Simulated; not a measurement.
# Co4Pd6, PBE: a self-consistent calculation at fixed positions

Program: an electronic-structure code (development build), plane waves with its own PAW datasets. The cell is a known structure type with other elements put in, then strained and with its atoms displaced. It was generated, and needn't be a real material.

## Input

Lengths are in Å, energies in eV and positions fractional. Keys for the starting density, mixing and convergence are left out.

```yaml
crystal:
  lattice:
    - [-0.146641, 4.577854, -0.007734]
    - [7.070312, -2.515367, 0.153588]
    - [-0.096331, 0.007684, -4.513149]
  atoms:
    - { symbol: Co, position: [0.336418, 0.175602, 0.767402] }
    - { symbol: Co, position: [0.68189, 0.75974, 0.262133] }
    - { symbol: Co, position: [0.84923, 0.203357, 0.221606] }
    - { symbol: Co, position: [0.050901, 0.792101, 0.767885] }
    - { symbol: Pd, position: [0.719113, 0.983351, 0.794287] }
    - { symbol: Pd, position: [0.338657, 0.994051, 0.280404] }
    - { symbol: Pd, position: [0.858238, 0.395987, 0.750039] }
    - { symbol: Pd, position: [0.080784, 0.604946, 0.202623] }
    - { symbol: Pd, position: [0.502605, 0.407385, 0.246346] }
    - { symbol: Pd, position: [0.442478, 0.596735, 0.730434] }
kpoints:
  mp_grid: { grid: [4, 3, 4], shift: [0.5, 0.5, 0.5] }
magnetization:
  spin_polarized: false
scf:
  occupations: { method: fermi_dirac }
  lower_state_search: "off"
hamiltonian:
  pseudopotentials: { kind: paw }
  xc: pbe
basis:
  ecutwfc: 420
```

## Result

- Free energy: -62337.2378 eV per cell, -6233.7238 eV per atom (its zero depends on the PAW datasets)
- Energy extrapolated to zero smearing: -62336.7640 eV per cell
- Valence electrons: 176
- k-points at the start of the run: 24
- Spin: not polarised

Electrons near each atom are the smooth valence density's integral over a sphere (radii in Å: Co 1.39, Pd 1.40). The spheres may overlap, only waves up to 11 Å⁻¹ are summed, and the values aren't ionic charges.

| Atom | Electrons |
|---|---|
| Co 1 | 16.50 |
| Co 2 | 16.60 |
| Co 3 | 16.58 |
| Co 4 | 16.55 |
| Pd 5 | 17.36 |
| Pd 6 | 17.33 |
| Pd 7 | 17.46 |
| Pd 8 | 17.52 |
| Pd 9 | 17.42 |
| Pd 10 | 17.43 |

Long-wave Fourier components of the smooth valence density, as its integral over the cell times exp(-iG·r), in electrons:

| h k l | d, Å | Re | Im |
|---|---|---|---|
| 0 1 0 | 6.981 | -3.61 | 4.57 |
| 0 0 1 | 4.510 | 8.83 | 0.35 |
| 1 -1 0 | 4.429 | -6.75 | -7.89 |
| 1 0 0 | 4.264 | -7.87 | 9.23 |
| 0 1 -1 | 3.864 | 0.92 | -6.17 |
| 0 1 1 | 3.717 | 0.76 | 2.77 |
| 0 2 0 | 3.491 | -2.51 | -6.51 |
| 1 -2 0 | 3.371 | 3.01 | -12.0 |
| 1 -1 1 | 3.184 | -2.08 | 6.61 |
| 1 1 0 | 3.161 | 1.74 | 6.52 |
| 1 -1 -1 | 3.137 | -7.48 | -2.56 |
| 1 0 -1 | 3.117 | 2.10 | -2.53 |
| 1 0 1 | 3.080 | 12.2 | 9.07 |
| 0 2 -1 | 2.819 | 1.87 | -6.48 |

This state isn't known to be the ground state.
